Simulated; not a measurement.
# NBrH4ErNi2Si2, a composed functional +U: a self-consistent calculation at fixed positions

Program: an electronic-structure code (development build), plane waves with its own PAW datasets. The cell is a stack of two films. It was generated, and needn't be a real material.

## Input

Lengths are in Å, energies in eV and positions fractional. Keys for the starting density, mixing and convergence are left out.

```yaml
crystal:
  lattice:
    - [3.969375, -0.079147, -0.019621]
    - [0.079147, -4.002269, 0.021681]
    - [-0.04581, -0.050619, 9.340329]
  atoms:
    - { symbol: "N", position: [0.127471, 0.694134, 0.29765] }
    - { symbol: Br, position: [0.627544, 0.18786, 0.076424] }
    - { symbol: H, position: [0.280221, 0.838265, 0.364356] }
    - { symbol: H, position: [0.981807, 0.834565, 0.22964] }
    - { symbol: H, position: [0.981558, 0.545946, 0.358156] }
    - { symbol: H, position: [0.279311, 0.538853, 0.232334] }
    - { symbol: Er, position: [0.488925, 0.038485, 0.788911], spin: 3.0 }
    - { symbol: Ni, position: [0.486297, 0.539396, 0.527987], spin: 2.0 }
    - { symbol: Ni, position: [0.982629, 0.038238, 0.533521], spin: 2.0 }
    - { symbol: Si, position: [0.980208, 0.538793, 0.913445] }
    - { symbol: Si, position: [0.977352, 0.536798, 0.661344] }
kpoints:
  mp_grid: { grid: [5, 5, 2], shift: [0.0, 0.5, 0.5] }
magnetization:
  spin_polarized: true
scf:
  occupations: { method: fermi_dirac, width: 0.0865 }
hamiltonian:
  pseudopotentials: { kind: paw }
  xc:
    exchange: { pbe: { weight: 1.0, kappa: 1.14, mu: 0.2045 } }
    correlation: lyp
  hubbard:
    projectors: all-electron-ortho-atomic
    sites:
      - { species: Er, l: f, u_eff: 4.1 }
      - { species: Ni, l: d, u_eff: 6.1 }
basis:
  ecutwfc: 420
```

## Result

- Free energy: -28230.6701 eV per cell, -2566.4246 eV per atom (its zero depends on the PAW datasets)
- Energy extrapolated to zero smearing: -28230.6248 eV per cell
- Valence electrons: 82
- k-points at the start of the run: 25
- Spin: collinear
- Total spin moment of the cell: about 4.7 μB

Electrons near each atom are the smooth valence density's integral over a sphere (radii in Å: N 1.02, Br 1.40, H 0.66, Er 1.40, Ni 1.38, Si 1.40). The spheres may overlap, only waves up to 11 Å⁻¹ are summed, and the values aren't ionic charges. The spin moments are the program's own, from other spheres that don't overlap.

| Atom | Electrons | Spin moment, μB |
|---|---|---|
| N 1 | 5.66 | 0.00 |
| Br 2 | 6.16 | 0.01 |
| H 3 | 0.89 | 0.00 |
| H 4 | 0.97 | 0.00 |
| H 5 | 0.95 | 0.00 |
| H 6 | 0.89 | 0.00 |
| Er 7 | 19.93 | 2.80 |
| Ni 8 | 17.52 | 0.90 |
| Ni 9 | 17.53 | 0.91 |
| Si 10 | 3.29 | 0.00 |
| Si 11 | 3.76 | -0.01 |

Long-wave Fourier components of the smooth valence density, as its integral over the cell times exp(-iG·r), in electrons:

| h k l | d, Å | Re | Im |
|---|---|---|---|
| 0 0 1 | 9.340 | -24.7 | 21.0 |
| 0 0 2 | 4.670 | 11.2 | -4.13 |
| 0 1 0 | 4.000 | 12.1 | -1.61 |
| 1 0 0 | 3.967 | -11.9 | -1.31 |
| 0 1 1 | 3.692 | 11.6 | 8.96 |
| 1 0 -1 | 3.665 | -5.00 | 17.9 |
| 0 1 -1 | 3.662 | -1.12 | -19.9 |
| 1 0 1 | 3.638 | -8.28 | -12.0 |
| 0 0 3 | 3.113 | -28.3 | 5.13 |
| 0 1 2 | 3.055 | -13.9 | 2.36 |
| 1 0 -2 | 3.039 | 4.48 | 9.21 |
| 0 1 -2 | 3.021 | -7.70 | -5.60 |
| 1 0 2 | 3.008 | 12.8 | 0.51 |
| 1 1 0 | 2.874 | 13.5 | 4.91 |

This state isn't known to be the ground state. An open f shell has many self-consistent states, and a run often ends in a higher one.
